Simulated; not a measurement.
# Nb3Mn3Ge3, PBE: a self-consistent calculation at fixed positions

Program: an electronic-structure code (development build), plane waves with its own PAW datasets. The cell is strained, with displaced atoms. It was generated, and needn't be a real material.

## Input

Lengths are in Å, energies in eV and positions fractional. Keys for the starting density, mixing and convergence are left out.

```yaml
crystal:
  lattice:
    - [6.644445, -0.018101, 0.010352]
    - [-3.337899, 5.775145, -0.022071]
    - [0.005747, -0.010831, 3.658117]
  atoms:
    - { symbol: Nb, position: [0.593986, 0.987431, 0.55914] }
    - { symbol: Nb, position: [0.443526, 0.443991, 0.494217] }
    - { symbol: Nb, position: [0.97855, 0.547953, 0.528693] }
    - { symbol: Mn, position: [0.254039, 0.015943, 0.001541] }
    - { symbol: Mn, position: [0.724447, 0.703702, 0.993165] }
    - { symbol: Mn, position: [0.97572, 0.283933, 0.989749] }
    - { symbol: Ge, position: [0.336436, 0.668634, 0.061392] }
    - { symbol: Ge, position: [0.680399, 0.313005, 0.015278] }
    - { symbol: Ge, position: [0.983046, 0.001073, 0.489527] }
kpoints:
  mp_grid: { grid: [3, 3, 5], shift: [0.0, 0.5, 0.5] }
magnetization:
  spin_polarized: false
scf:
  occupations: { method: fermi_dirac }
  lower_state_search: "off"
hamiltonian:
  pseudopotentials: { kind: paw }
  xc: pbe
basis:
  ecutwfc: 420
```

## Result

- Free energy: -38238.3910 eV per cell, -4248.7101 eV per atom (its zero depends on the PAW datasets)
- Energy extrapolated to zero smearing: -38238.2167 eV per cell
- Valence electrons: 126
- k-points at the start of the run: 23
- Spin: not polarised

Electrons near each atom are the smooth valence density's integral over a sphere (radii in Å: Nb 1.40, Mn 1.40, Ge 1.40). The spheres may overlap, only waves up to 11 Å⁻¹ are summed, and the values aren't ionic charges.

| Atom | Electrons |
|---|---|
| Nb 1 | 11.40 |
| Nb 2 | 11.31 |
| Nb 3 | 11.42 |
| Mn 4 | 14.48 |
| Mn 5 | 14.82 |
| Mn 6 | 15.17 |
| Ge 7 | 13.50 |
| Ge 8 | 13.94 |
| Ge 9 | 13.25 |

Long-wave Fourier components of the smooth valence density, as its integral over the cell times exp(-iG·r), in electrons:

| h k l | d, Å | Re | Im |
|---|---|---|---|
| 1 -1 0 | 5.771 | -0.02 | 2.57 |
| 0 1 0 | 5.766 | -1.38 | -2.01 |
| 1 0 0 | 5.744 | 3.17 | 7.53 |
| 0 0 1 | 3.658 | 20.9 | -0.44 |
| 1 -2 0 | 3.335 | 11.2 | -16.6 |
| 2 -1 0 | 3.322 | 1.88 | 5.23 |
| 1 1 0 | 3.320 | 10.4 | -16.1 |
| 1 -1 1 | 3.098 | -8.18 | -5.10 |
| 0 1 -1 | 3.097 | -8.18 | -5.25 |
| 1 0 -1 | 3.086 | -0.34 | -2.30 |
| 1 0 1 | 3.085 | -9.62 | 1.04 |
| 1 -1 -1 | 3.082 | -9.90 | -2.28 |
| 0 1 1 | 3.081 | -4.31 | 0.29 |
| 2 -2 0 | 2.885 | 7.83 | -8.91 |

This state isn't known to be the ground state.
